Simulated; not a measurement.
# KF3Co, r2SCAN0: a self-consistent calculation at fixed positions

Program: an electronic-structure code (development build), plane waves with its own PAW datasets. The cell is strained, with displaced atoms. It was generated, and needn't be a real material.

## Input

Lengths are in Å, energies in eV and positions fractional. Keys for the starting density, mixing and convergence are left out.

```yaml
crystal:
  lattice:
    - [4.185762, -0.002835, -0.001022]
    - [-0.002835, 4.187777, 0.001455]
    - [-0.001022, 0.001455, 4.191443]
  atoms:
    - { symbol: K, position: [0.025426, 0.978815, 0.018686] }
    - { symbol: F, position: [0.021128, 0.505245, 0.465823] }
    - { symbol: F, position: [0.491547, 0.992159, 0.547154] }
    - { symbol: F, position: [0.539204, 0.50618, 0.022835] }
    - { symbol: Co, position: [0.467007, 0.5116, 0.537084], spin: 3.0 }
kpoints:
  mp_grid: { grid: [4, 4, 4], shift: [0, 0, 0] }
magnetization:
  spin_polarized: true
scf:
  occupations: { method: fermi_dirac }
hamiltonian:
  pseudopotentials: { kind: paw }
  xc: r2scan0
basis:
  ecutwfc: 500
```

## Result

- Free energy: -9104.7882 eV per cell, -1820.9576 eV per atom (its zero depends on the PAW datasets)
- Energy extrapolated to zero smearing: -9104.7882 eV per cell
- Valence electrons: 47
- k-points at the start of the run: 36
- Spin: collinear
- Total spin moment of the cell: about 3.0 μB

Electrons near each atom are the smooth valence density's integral over a sphere (radii in Å: K 1.40, F 0.96, Co 1.39). The spheres may overlap, only waves up to 11 Å⁻¹ are summed, and the values aren't ionic charges. The spin moments are the program's own, from other spheres that don't overlap.

| Atom | Electrons | Spin moment, μB |
|---|---|---|
| K 1 | 7.82 | 0.00 |
| F 2 | 6.78 | 0.05 |
| F 3 | 6.77 | 0.05 |
| F 4 | 6.76 | 0.05 |
| Co 5 | 16.23 | 2.60 |

Long-wave Fourier components of the smooth valence density, as its integral over the cell times exp(-iG·r), in electrons:

| h k l | d, Å | Re | Im |
|---|---|---|---|
| 0 0 1 | 4.191 | -13.2 | 2.08 |
| 0 1 0 | 4.188 | -14.0 | 2.64 |
| 1 0 0 | 4.186 | -13.6 | -3.54 |
| 0 1 1 | 2.963 | 11.4 | -0.28 |
| 1 0 -1 | 2.962 | 10.6 | 9.43 |
| 1 -1 0 | 2.962 | 11.0 | 1.38 |
| 0 1 -1 | 2.962 | 11.6 | -0.61 |
| 1 0 1 | 2.961 | 11.8 | -1.35 |
| 1 1 0 | 2.958 | 11.5 | 0.32 |
| 1 -1 -1 | 2.420 | 8.29 | -6.55 |
| 1 -1 1 | 2.418 | 6.55 | -4.63 |
| 1 1 1 | 2.417 | 6.87 | -2.18 |
| 1 1 -1 | 2.417 | 7.34 | -4.24 |
| 0 0 2 | 2.096 | 23.5 | -7.04 |

This state isn't known to be the ground state. A hybrid can settle in a wrong state on a partly filled d or f shell, so these values are doubtful.
